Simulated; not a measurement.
# Ga2Cl6Rb2, PBE: a self-consistent calculation at fixed positions

Program: an electronic-structure code (development build), plane waves with its own PAW datasets. The cell is a known structure type with other elements put in, then strained and with its atoms displaced. It was generated, and needn't be a real material.

## Input

Lengths are in Å, energies in eV and positions fractional. Keys for the starting density, mixing and convergence are left out.

```yaml
crystal:
  lattice:
    - [8.0709, -0.018661, -0.020578]
    - [-0.016215, 7.002083, 0.005146]
    - [-1.663022, 0.007938, 5.61719]
  atoms:
    - { symbol: Ga, position: [0.137615, 0.202001, 0.087082] }
    - { symbol: Ga, position: [0.889321, 0.726517, 0.930081] }
    - { symbol: Cl, position: [0.171448, 0.230297, 0.670461] }
    - { symbol: Cl, position: [0.883194, 0.720592, 0.308914] }
    - { symbol: Cl, position: [0.304755, 0.01475, 0.164553] }
    - { symbol: Cl, position: [0.686686, 0.541534, 0.77583] }
    - { symbol: Cl, position: [0.678136, 0.957149, 0.83792] }
    - { symbol: Cl, position: [0.341567, 0.525885, 0.210582] }
    - { symbol: Rb, position: [0.686152, 0.256847, 0.348705] }
    - { symbol: Rb, position: [0.258902, 0.730926, 0.727272] }
kpoints:
  mp_grid: { grid: [3, 3, 3], shift: [0.0, 0.5, 0.0] }
magnetization:
  spin_polarized: false
scf:
  occupations: { method: fermi_dirac }
  lower_state_search: "off"
hamiltonian:
  pseudopotentials: { kind: paw }
  xc: pbe
basis:
  ecutwfc: 420
```

## Result

- Free energy: -20587.2498 eV per cell, -2058.7250 eV per atom (its zero depends on the PAW datasets)
- Energy extrapolated to zero smearing: -20587.1509 eV per cell
- Valence electrons: 86
- k-points at the start of the run: 14
- Spin: not polarised

Electrons near each atom are the smooth valence density's integral over a sphere (radii in Å: Ga 1.40, Cl 1.28, Rb 1.40). The spheres may overlap, only waves up to 11 Å⁻¹ are summed, and the values aren't ionic charges.

| Atom | Electrons |
|---|---|
| Ga 1 | 12.40 |
| Ga 2 | 12.26 |
| Cl 3 | 6.16 |
| Cl 4 | 6.23 |
| Cl 5 | 6.55 |
| Cl 6 | 6.33 |
| Cl 7 | 6.22 |
| Cl 8 | 6.16 |
| Rb 9 | 7.44 |
| Rb 10 | 7.46 |

Long-wave Fourier components of the smooth valence density, as its integral over the cell times exp(-iG·r), in electrons:

| h k l | d, Å | Re | Im |
|---|---|---|---|
| 1 0 0 | 7.733 | 10.5 | -3.15 |
| 0 1 0 | 7.002 | 0.10 | 3.99 |
| 0 0 1 | 5.613 | 18.4 | -0.07 |
| 1 0 -1 | 5.325 | 15.9 | -3.13 |
| 1 -1 0 | 5.201 | 15.0 | -8.54 |
| 1 1 0 | 5.180 | -12.0 | -1.28 |
| 0 1 1 | 4.383 | -8.49 | 3.62 |
| 0 1 -1 | 4.376 | 17.9 | 6.28 |
| 1 -1 -1 | 4.247 | 16.3 | -0.83 |
| 1 1 -1 | 4.230 | -14.8 | 0.26 |
| 1 0 1 | 4.027 | 2.54 | -1.99 |
| 2 0 0 | 3.866 | -22.8 | -2.43 |
| 2 0 -1 | 3.720 | -7.34 | 6.93 |
| 0 2 0 | 3.501 | -19.5 | -13.7 |

This state isn't known to be the ground state.
